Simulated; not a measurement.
# CeSi2Ni2, PBE +U: a self-consistent calculation at fixed positions

Program: an electronic-structure code (development build), plane waves with its own PAW datasets. The cell is a known structure type with other elements put in, at an estimated volume. It was generated, and needn't be a real material.

## Input

Lengths are in Å, energies in eV and positions fractional. Keys for the starting density, mixing and convergence are left out.

```yaml
crystal:
  lattice:
    - [0.0, 4.12402236, 0.0]
    - [4.12402236, 0.0, 0.0]
    - [2.06201168, 2.06201168, -4.71343463]
  atoms:
    - { symbol: Ce, position: [0.0, 0.0, 0.0] }
    - { symbol: Si, position: [0.371, 0.371, 0.258] }
    - { symbol: Si, position: [0.629, 0.629, 0.742] }
    - { symbol: Ni, position: [0.75, 0.25, 0.5] }
    - { symbol: Ni, position: [0.25, 0.75, 0.5] }
kpoints:
  mp_grid: { grid: [5, 5, 4], shift: [0.0, 0.0, 0.5] }
magnetization:
  spin_polarized: true
scf:
  occupations: { method: fermi_dirac, width: 0.0117 }
hamiltonian:
  pseudopotentials: { kind: paw }
  xc: pbe
  hubbard:
    projectors: atomic
    sites:
      - { species: Ce, l: f, u: 3.11, j: 0.89 }
      - { species: Ni, l: d, u: 7.69, j: 0.93 }
basis:
  ecutwfc: 420
```

## Result

- Free energy: -19525.2134 eV per cell, -3905.0427 eV per atom (its zero depends on the PAW datasets)
- Energy extrapolated to zero smearing: -19525.2128 eV per cell
- Valence electrons: 56
- k-points at the start of the run: 30
- Spin: collinear
- Total spin moment of the cell: about 1.0 μB

Electrons near each atom are the smooth valence density's integral over a sphere (radii in Å: Ce 1.40, Si 1.40, Ni 1.38). The spheres may overlap, only waves up to 11 Å⁻¹ are summed, and the values aren't ionic charges. The spin moments are the program's own, from other spheres that don't overlap.

| Atom | Electrons | Spin moment, μB |
|---|---|---|
| Ce 1 | 9.36 | 0.91 |
| Si 2 | 3.55 | 0.00 |
| Si 3 | 3.55 | 0.00 |
| Ni 4 | 17.96 | 0.00 |
| Ni 5 | 17.96 | 0.00 |

Long-wave Fourier components of the smooth valence density, as its integral over the cell times exp(-iG·r), in electrons:

| h k l | d, Å | Re | Im |
|---|---|---|---|
| 0 0 1 | 4.713 | -24.4 | 0.00 |
| 0 1 0 | 3.778 | 3.84 | 0.00 |
| 1 0 0 | 3.778 | 3.84 | 0.00 |
| 0 1 1 | 3.778 | 3.84 | 0.00 |
| 1 0 1 | 3.778 | 3.84 | 0.00 |
| 1 1 1 | 2.916 | -20.9 | 0.00 |
| 1 -1 0 | 2.916 | -20.9 | 0.00 |
| 0 1 2 | 2.499 | 3.91 | 0.00 |
| 0 1 -1 | 2.499 | 3.91 | 0.00 |
| 1 0 2 | 2.499 | 3.91 | 0.00 |
| 1 0 -1 | 2.499 | 3.91 | 0.00 |
| 1 1 2 | 2.480 | 27.7 | 0.00 |
| 1 1 0 | 2.480 | 27.7 | 0.00 |
| 1 -1 1 | 2.480 | 27.7 | 0.00 |

This state isn't known to be the ground state. An open f shell has many self-consistent states, and a run often ends in a higher one.
